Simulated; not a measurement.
# MgCl2O2H4, r2SCAN: a self-consistent calculation at fixed positions

Program: an electronic-structure code (development build), plane waves with its own PAW datasets. The cell is disordered. It was generated, and needn't be a real material.

## Input

Lengths are in Å, energies in eV and positions fractional. Keys for the starting density, mixing and convergence are left out.

```yaml
crystal:
  lattice:
    - [4.447263, -0.582597, -0.692073]
    - [0.153154, 5.693725, 0.052525]
    - [2.52105, -0.19764, 4.555026]
  atoms:
    - { symbol: Mg, position: [0.788522, 0.099736, 0.618189] }
    - { symbol: Cl, position: [0.327751, 0.728143, 0.057374] }
    - { symbol: Cl, position: [0.47711, 0.307733, 0.23806] }
    - { symbol: O, position: [0.907427, 0.545114, 0.850943] }
    - { symbol: O, position: [0.414658, 0.683446, 0.511177] }
    - { symbol: H, position: [0.20728, 0.925651, 0.747813] }
    - { symbol: H, position: [0.88122, 0.942016, 0.112241] }
    - { symbol: H, position: [0.856701, 0.549593, 0.32816] }
    - { symbol: H, position: [0.231811, 0.101734, 0.99343] }
kpoints:
  mp_grid: { grid: [4, 3, 4], shift: [0.0, 0.5, 0.5] }
magnetization:
  spin_polarized: false
scf:
  occupations: { method: cold, width: 0.0555 }
  lower_state_search: "off"
hamiltonian:
  pseudopotentials: { kind: paw }
  xc: r2scan
basis:
  ecutwfc: 500
```

## Result

- Free energy: -5278.9247 eV per cell, -586.5472 eV per atom (its zero depends on the PAW datasets)
- Energy extrapolated to zero smearing: -5278.9240 eV per cell
- Valence electrons: 40
- k-points at the start of the run: 24
- Spin: not polarised

Electrons near each atom are the smooth valence density's integral over a sphere (radii in Å: Mg 1.40, Cl 1.28, O 0.95, H 0.66). The spheres may overlap, only waves up to 11 Å⁻¹ are summed, and the values aren't ionic charges.

| Atom | Electrons |
|---|---|
| Mg 1 | 8.32 |
| Cl 2 | 5.99 |
| Cl 3 | 6.05 |
| O 4 | 5.23 |
| O 5 | 5.22 |
| H 6 | 0.44 |
| H 7 | 0.43 |
| H 8 | 0.35 |
| H 9 | 0.44 |

Long-wave Fourier components of the smooth valence density, as its integral over the cell times exp(-iG·r), in electrons:

| h k l | d, Å | Re | Im |
|---|---|---|---|
| 0 1 0 | 5.664 | -2.18 | 2.42 |
| 0 0 1 | 4.888 | -1.70 | 2.67 |
| 1 0 0 | 4.235 | -4.15 | 2.33 |
| 1 0 1 | 3.947 | -4.29 | 3.60 |
| 0 1 1 | 3.738 | -5.66 | 5.53 |
| 0 1 -1 | 3.664 | -3.62 | 0.47 |
| 1 -1 0 | 3.575 | -7.16 | 5.26 |
| 1 -1 1 | 3.368 | -5.49 | -15.1 |
| 1 1 0 | 3.235 | 8.94 | 2.22 |
| 1 1 1 | 3.123 | -4.75 | -3.41 |
| 0 2 0 | 2.832 | -1.28 | -10.5 |
| 1 0 -1 | 2.763 | 9.60 | -11.1 |
| 1 -1 -1 | 2.564 | 3.16 | -4.34 |
| 1 0 2 | 2.529 | -0.01 | -0.57 |

This state isn't known to be the ground state.
